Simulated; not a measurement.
# CdO, a composed functional: a self-consistent calculation at fixed positions

Program: an electronic-structure code (development build), plane waves with its own PAW datasets. The cell is a known structure type with other elements put in, then strained and with its atoms displaced. It was generated, and needn't be a real material.

## Input

Lengths are in Å, energies in eV and positions fractional. Keys for the starting density, mixing and convergence are left out.

```yaml
crystal:
  lattice:
    - [0.016159, 2.638558, 2.63335]
    - [2.636466, 0.004713, 2.644796]
    - [2.637677, 2.651214, 0.003503]
  atoms:
    - { symbol: Cd, position: [0.016119, 0.05377, 0.963955] }
    - { symbol: O, position: [0.504124, 0.491873, 0.515975] }
kpoints:
  mp_grid: { grid: [6, 6, 6], shift: [0.5, 0.0, 0.0] }
magnetization:
  spin_polarized: false
scf:
  occupations: { method: fermi_dirac }
  lower_state_search: "off"
hamiltonian:
  pseudopotentials: { kind: paw }
  xc: { exchange: r2scan, correlation: pbe }
basis:
  ecutwfc: 500
```

## Result

- Free energy: -8835.3093 eV per cell, -4417.6546 eV per atom (its zero depends on the PAW datasets)
- Energy extrapolated to zero smearing: -8835.3073 eV per cell
- Valence electrons: 26
- k-points at the start of the run: 108
- Spin: not polarised

Electrons near each atom are the smooth valence density's integral over a sphere (radii in Å: Cd 1.40, O 0.95). The spheres may overlap, only waves up to 11 Å⁻¹ are summed, and the values aren't ionic charges.

| Atom | Electrons |
|---|---|
| Cd 1 | 18.33 |
| O 2 | 5.47 |

Long-wave Fourier components of the smooth valence density, as its integral over the cell times exp(-iG·r), in electrons:

| h k l | d, Å | Re | Im |
|---|---|---|---|
| 1 1 1 | 3.054 | 8.71 | -2.53 |
| 0 0 1 | 3.048 | 8.68 | 3.51 |
| 0 1 0 | 3.046 | 8.24 | -4.74 |
| 1 0 0 | 3.029 | 8.90 | -1.25 |
| 1 0 1 | 2.643 | 16.2 | 1.02 |
| 1 1 0 | 2.637 | 15.2 | -5.12 |
| 0 1 1 | 2.629 | 16.2 | -1.56 |
| 1 1 2 | 1.870 | 11.2 | -0.34 |
| 0 1 -1 | 1.869 | 9.86 | -4.20 |
| 1 2 1 | 1.867 | 9.93 | -4.55 |
| 2 1 1 | 1.864 | 10.7 | -2.91 |
| 1 -1 0 | 1.858 | 10.9 | 1.80 |
| 1 0 -1 | 1.857 | 10.6 | -2.55 |
| 1 0 2 | 1.596 | 4.40 | 2.74 |

This state isn't known to be the ground state.
